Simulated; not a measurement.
# HoSi2Ru3, PBE: a self-consistent calculation at fixed positions

Program: an electronic-structure code (development build), plane waves with its own PAW datasets. The cell is a known structure type with other elements put in, then strained and with its atoms displaced. It was generated, and needn't be a real material.

## Input

Lengths are in Å, energies in eV and positions fractional. Keys for the starting density, mixing and convergence are left out.

```yaml
crystal:
  lattice:
    - [2.959918, 5.10651, 0.004299]
    - [-2.940296, 5.095181, 0.001021]
    - [0.001809, 0.001696, 3.254057]
  atoms:
    - { symbol: Ho, position: [0.022203, 0.983611, 0.992707] }
    - { symbol: Si, position: [0.343261, 0.345952, 0.973594] }
    - { symbol: Si, position: [0.605176, 0.686394, 0.003969] }
    - { symbol: Ru, position: [0.521144, 0.466929, 0.46353] }
    - { symbol: Ru, position: [0.495896, 0.023983, 0.49731] }
    - { symbol: Ru, position: [0.986968, 0.479879, 0.468209] }
kpoints:
  mp_grid: { grid: [4, 4, 6], shift: [0.0, 0.0, 0.0] }
magnetization:
  spin_polarized: false
scf:
  occupations: { method: fermi_dirac }
  lower_state_search: "off"
hamiltonian:
  pseudopotentials: { kind: paw }
  xc: pbe
basis:
  ecutwfc: 420
```

## Result

- Free energy: -30226.9386 eV per cell, -5037.8231 eV per atom (its zero depends on the PAW datasets)
- Energy extrapolated to zero smearing: -30226.5474 eV per cell
- Valence electrons: 77
- k-points at the start of the run: 52
- Spin: not polarised

Electrons near each atom are the smooth valence density's integral over a sphere (radii in Å: Ho 1.40, Si 1.40, Ru 1.40). The spheres may overlap, only waves up to 11 Å⁻¹ are summed, and the values aren't ionic charges.

| Atom | Electrons |
|---|---|
| Ho 1 | 18.90 |
| Si 2 | 4.50 |
| Si 3 | 4.19 |
| Ru 4 | 15.76 |
| Ru 5 | 15.49 |
| Ru 6 | 15.20 |

Long-wave Fourier components of the smooth valence density, as its integral over the cell times exp(-iG·r), in electrons:

| h k l | d, Å | Re | Im |
|---|---|---|---|
| 1 0 0 | 5.116 | 0.68 | -0.52 |
| 1 1 0 | 5.101 | 2.96 | -0.83 |
| 0 1 0 | 5.099 | 1.90 | -4.39 |
| 0 0 1 | 3.254 | -13.7 | -3.79 |
| 2 1 0 | 2.951 | 5.70 | -5.07 |
| 1 -1 0 | 2.950 | 4.94 | -7.12 |
| 1 2 0 | 2.941 | 5.86 | 3.83 |
| 1 0 1 | 2.748 | 20.9 | -2.62 |
| 1 1 1 | 2.745 | 20.5 | -0.10 |
| 1 0 -1 | 2.744 | 19.7 | -4.48 |
| 0 1 -1 | 2.744 | 20.7 | 1.46 |
| 0 1 1 | 2.743 | 19.6 | 9.72 |
| 1 1 -1 | 2.742 | 21.2 | -0.82 |
| 2 0 0 | 2.558 | 35.5 | -3.63 |

This state isn't known to be the ground state.
